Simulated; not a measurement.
# Mn2O2, PBE +U: a self-consistent calculation at fixed positions

Program: an electronic-structure code (development build), plane waves with its own PAW datasets. The cell is a known structure type with other elements put in, at an estimated volume. It was generated, and needn't be a real material.

## Input

Lengths are in Å, energies in eV and positions fractional. Keys for the starting density, mixing and convergence are left out.

```yaml
crystal:
  lattice:
    - [4.42578222, 2.21289111, 2.21289111]
    - [2.21289111, 4.42578222, 2.21289111]
    - [2.21289111, 2.21289111, 4.42578222]
  atoms:
    - { symbol: Mn, position: [0.0, 0.0, 0.0], spin: 5.0 }
    - { symbol: Mn, position: [0.5, 0.5, 0.5], spin: -5.0 }
    - { symbol: O, position: [0.25, 0.25, 0.25] }
    - { symbol: O, position: [0.75, 0.75, 0.75] }
kpoints:
  mp_grid: { grid: [7, 7, 7], shift: [0.5, 0.5, 0.5] }
magnetization:
  spin_polarized: true
scf:
  occupations: { method: fermi_dirac, width: 0.0732 }
hamiltonian:
  pseudopotentials: { kind: paw }
  xc: pbe
  hubbard:
    projectors: all-electron-ortho-atomic
    sites: [{ species: Mn, l: d, u_eff: 3.38 }]
basis:
  ecutwfc: 420
```

## Result

- Free energy: -8931.3500 eV per cell, -2232.8375 eV per atom (its zero depends on the PAW datasets)
- Energy extrapolated to zero smearing: -8931.3500 eV per cell
- Valence electrons: 42
- k-points at the start of the run: 44
- Spin: collinear
- Total spin moment of the cell: about 0.0 μB

Electrons near each atom are the smooth valence density's integral over a sphere (radii in Å: Mn 1.40, O 0.95). The spheres may overlap, only waves up to 11 Å⁻¹ are summed, and the values aren't ionic charges. The spin moments are the program's own, from other spheres that don't overlap.

| Atom | Electrons | Spin moment, μB |
|---|---|---|
| Mn 1 | 14.21 | 4.21 |
| Mn 2 | 14.21 | -4.21 |
| O 3 | 5.70 | 0.00 |
| O 4 | 5.70 | 0.00 |

Long-wave Fourier components of the smooth valence density, as its integral over the cell times exp(-iG·r), in electrons:

| h k l | d, Å | Re | Im |
|---|---|---|---|
| 1 1 0 | 2.555 | 10.7 | 0.00 |
| 0 1 1 | 2.555 | 10.7 | 0.00 |
| 1 0 1 | 2.555 | 10.7 | 0.00 |
| 2 2 2 | 2.555 | 10.7 | 0.00 |
| 2 1 1 | 2.213 | 23.6 | 0.00 |
| 1 1 2 | 2.213 | 23.6 | 0.00 |
| 1 2 1 | 2.213 | 23.6 | 0.00 |
| 1 0 -1 | 1.565 | 15.2 | 0.00 |
| 0 1 -1 | 1.565 | 15.2 | 0.00 |
| 1 -1 0 | 1.565 | 15.2 | 0.00 |
| 2 3 3 | 1.565 | 15.2 | 0.00 |
| 3 2 3 | 1.565 | 15.2 | 0.00 |
| 3 3 2 | 1.565 | 15.2 | 0.00 |
| 0 0 2 | 1.334 | 6.05 | 0.00 |

This state isn't known to be the ground state.
